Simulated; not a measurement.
# Si3Ni6, PBE: a self-consistent calculation at fixed positions

Program: an electronic-structure code (development build), plane waves with its own PAW datasets. The cell is a known structure type with other elements put in, then strained and with its atoms displaced. It was generated, and needn't be a real material.

## Input

Lengths are in Å, energies in eV and positions fractional. Keys for the starting density, mixing and convergence are left out.

```yaml
crystal:
  lattice:
    - [6.209713, -0.042481, -0.03949]
    - [-3.141646, 5.391513, 0.049038]
    - [-0.018726, 0.01604, 2.901755]
  atoms:
    - { symbol: Si, position: [0.997649, 0.997889, 0.504189] }
    - { symbol: Si, position: [0.339094, 0.676014, 0.988782] }
    - { symbol: Si, position: [0.675312, 0.340716, 0.002045] }
    - { symbol: Ni, position: [0.59894, 0.001269, 0.494124] }
    - { symbol: Ni, position: [0.398923, 0.401671, 0.499057] }
    - { symbol: Ni, position: [0.994272, 0.600289, 0.494631] }
    - { symbol: Ni, position: [0.250686, 0.999857, 0.007248] }
    - { symbol: Ni, position: [0.753104, 0.751869, 0.00187] }
    - { symbol: Ni, position: [0.003103, 0.24605, 0.005517] }
kpoints:
  mp_grid: { grid: [4, 4, 6], shift: [0.5, 0.0, 0.0] }
magnetization:
  spin_polarized: false
scf:
  occupations: { method: gaussian, width: 0.0249 }
  lower_state_search: "off"
hamiltonian:
  pseudopotentials: { kind: paw }
  xc: pbe
basis:
  ecutwfc: 420
```

## Result

- Free energy: -36949.7409 eV per cell, -4105.5268 eV per atom (its zero depends on the PAW datasets)
- Energy extrapolated to zero smearing: -36949.7399 eV per cell
- Valence electrons: 120
- k-points at the start of the run: 48
- Spin: not polarised

Electrons near each atom are the smooth valence density's integral over a sphere (radii in Å: Si 1.40, Ni 1.38). The spheres may overlap, only waves up to 11 Å⁻¹ are summed, and the values aren't ionic charges.

| Atom | Electrons |
|---|---|
| Si 1 | 5.14 |
| Si 2 | 3.87 |
| Si 3 | 3.89 |
| Ni 4 | 18.10 |
| Ni 5 | 18.04 |
| Ni 6 | 18.11 |
| Ni 7 | 18.36 |
| Ni 8 | 18.44 |
| Ni 9 | 18.36 |

Long-wave Fourier components of the smooth valence density, as its integral over the cell times exp(-iG·r), in electrons:

| h k l | d, Å | Re | Im |
|---|---|---|---|
| 1 -1 0 | 5.407 | 7.10 | -0.57 |
| 0 1 0 | 5.370 | 6.84 | 0.23 |
| 1 0 0 | 5.344 | 6.57 | 0.25 |
| 1 -2 0 | 3.120 | -29.4 | 2.44 |
| 2 -1 0 | 3.104 | -26.0 | -2.71 |
| 1 1 0 | 3.083 | -28.6 | 1.57 |
| 0 0 1 | 2.901 | 0.92 | -2.18 |
| 2 -2 0 | 2.704 | 7.53 | 1.92 |
| 0 2 0 | 2.685 | 8.22 | -0.50 |
| 2 0 0 | 2.672 | 7.92 | 1.26 |
| 1 -1 -1 | 2.574 | 19.5 | -0.28 |
| 0 1 1 | 2.564 | 19.4 | -0.62 |
| 1 0 -1 | 2.556 | 19.4 | -0.10 |
| 1 0 1 | 2.544 | 19.0 | -0.95 |

This state isn't known to be the ground state.
